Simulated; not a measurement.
# BiAgCs2Br6Cl, a composed functional: a self-consistent calculation at fixed positions

Program: an electronic-structure code (development build), plane waves with its own PAW datasets. The cell is a crystal's, with a point defect. It was generated, and needn't be a real material.

## Input

Lengths are in Å, energies in eV and positions fractional. Keys for the starting density, mixing and convergence are left out.

```yaml
crystal:
  lattice:
    - [-0.008068, 5.942394, 5.915869]
    - [5.629238, -0.099311, 6.007112]
    - [5.462466, 5.866864, 0.067462]
  atoms:
    - { symbol: Bi, position: [0.995979, 0.008236, 0.001763] }
    - { symbol: Ag, position: [0.504082, 0.496131, 0.495584] }
    - { symbol: Cs, position: [0.244007, 0.260381, 0.247334] }
    - { symbol: Cs, position: [0.747491, 0.744591, 0.748497] }
    - { symbol: Br, position: [0.245961, 0.754244, 0.249883] }
    - { symbol: Br, position: [0.247407, 0.745357, 0.765314] }
    - { symbol: Br, position: [0.744399, 0.247282, 0.756073] }
    - { symbol: Br, position: [0.752784, 0.25591, 0.254969] }
    - { symbol: Br, position: [0.241524, 0.248407, 0.74595] }
    - { symbol: Br, position: [0.744945, 0.751793, 0.250975] }
    - { symbol: Cl, position: [0.200248, 0.070782, 0.034232] }
kpoints:
  mp_grid: { grid: [3, 3, 3], shift: [0.0, 0.5, 0.0] }
magnetization:
  spin_polarized: false
scf:
  occupations: { method: fermi_dirac, width: 0.0693 }
  lower_state_search: "off"
hamiltonian:
  pseudopotentials: { kind: paw }
  xc: { exchange: r2scan, correlation: pbesol }
total_charge: 1
basis:
  ecutwfc: 500
```

## Result

- Free energy: -49322.7223 eV per cell, -4483.8838 eV per atom (its zero depends on the PAW datasets)
- Energy extrapolated to zero smearing: -49322.7223 eV per cell
- Valence electrons: 100
- k-points at the start of the run: 14
- Spin: not polarised

Electrons near each atom are the smooth valence density's integral over a sphere (radii in Å: Bi 1.40, Ag 1.40, Cs 1.40, Br 1.40, Cl 1.28). The spheres may overlap, only waves up to 11 Å⁻¹ are summed, and the values aren't ionic charges.

| Atom | Electrons |
|---|---|
| Bi 1 | 12.79 |
| Ag 2 | 17.80 |
| Cs 3 | 6.67 |
| Cs 4 | 6.66 |
| Br 5 | 6.15 |
| Br 6 | 6.10 |
| Br 7 | 6.07 |
| Br 8 | 6.14 |
| Br 9 | 6.35 |
| Br 10 | 6.06 |
| Cl 11 | 6.78 |

Long-wave Fourier components of the smooth valence density, as its integral over the cell times exp(-iG·r), in electrons:

| h k l | d, Å | Re | Im |
|---|---|---|---|
| 0 1 0 | 6.840 | 0.12 | -3.45 |
| 1 0 0 | 6.695 | -2.37 | -4.45 |
| 1 1 1 | 6.683 | -6.03 | -6.03 |
| 0 0 1 | 6.575 | 1.67 | -2.00 |
| 1 0 1 | 5.952 | 27.8 | -6.29 |
| 1 1 0 | 5.926 | 26.8 | -6.39 |
| 0 1 1 | 5.546 | 31.1 | -2.69 |
| 0 1 -1 | 4.207 | 30.8 | -1.36 |
| 2 1 1 | 4.192 | 21.4 | -1.22 |
| 1 -1 0 | 4.121 | 28.8 | -2.98 |
| 1 2 1 | 4.106 | 22.5 | -3.12 |
| 1 1 2 | 3.998 | 22.9 | -1.47 |
| 1 0 -1 | 3.995 | 27.7 | -4.72 |
| 1 -1 1 | 3.608 | -2.97 | -2.81 |

This state isn't known to be the ground state.
